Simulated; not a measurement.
# HgSe2, BLYP: a self-consistent calculation at fixed positions

Program: an electronic-structure code (development build), plane waves with its own PAW datasets. The system is an isolated atom, molecule or cluster in a periodic box.

## Input

Lengths are in Å, energies in eV and positions fractional. Keys for the starting density, mixing and convergence are left out.

```yaml
crystal:
  lattice:
    - [11.528259, 0.0, 0.0]
    - [0.0, 10.694135, 0.0]
    - [0.0, 0.0, 12.861563]
  atoms:
    - { symbol: Hg, position: [0.51479566, 0.572331313, 0.472253346] }
    - { symbol: Se, position: [0.603275175, 0.494417874, 0.644401971] }
    - { symbol: Se, position: [0.396724825, 0.427668687, 0.355598029] }
kpoints:
  mp_grid: { grid: [1, 1, 1], shift: [0.0, 0.0, 0.0] }
magnetization:
  spin_polarized: false
scf:
  occupations: { method: fermi_dirac }
  lower_state_search: "off"
hamiltonian:
  pseudopotentials: { kind: paw }
  xc: blyp
basis:
  ecutwfc: 420
```

## Result

- Free energy: -24798.7894 eV per cell, -8266.2631 eV per atom (its zero depends on the PAW datasets)
- Energy extrapolated to zero smearing: -24798.6274 eV per cell
- Valence electrons: 52
- k-points at the start of the run: 1
- Spin: not polarised

Electrons near each atom are the smooth valence density's integral over a sphere (radii in Å: Hg 1.40, Se 1.40). The spheres may overlap, only waves up to 11 Å⁻¹ are summed, and the values aren't ionic charges.

| Atom | Electrons |
|---|---|
| Hg 1 | 18.50 |
| Se 2 | 14.64 |
| Se 3 | 14.66 |

Long-wave Fourier components of the smooth valence density, as its integral over the cell times exp(-iG·r), in electrons:

| h k l | d, Å | Re | Im |
|---|---|---|---|
| 0 0 1 | 12.862 | -38.2 | -3.32 |
| 1 0 0 | 11.528 | -43.8 | 1.77 |
| 0 1 0 | 10.694 | -46.5 | 0.99 |
| 1 0 1 | 8.585 | 19.0 | 1.50 |
| 1 0 -1 | 8.585 | 47.2 | -4.90 |
| 0 1 1 | 8.223 | 30.6 | -1.84 |
| 0 1 -1 | 8.223 | 37.4 | -5.23 |
| 1 1 0 | 7.840 | 34.7 | -4.75 |
| 1 -1 0 | 7.840 | 43.5 | -0.09 |
| 1 1 1 | 6.694 | -11.1 | 7.77 |
| 1 1 -1 | 6.694 | -41.7 | 4.74 |
| 1 -1 1 | 6.694 | -21.7 | -7.46 |
| 1 -1 -1 | 6.694 | -42.8 | 3.00 |
| 0 0 2 | 6.431 | 9.64 | 5.99 |

This state isn't known to be the ground state.
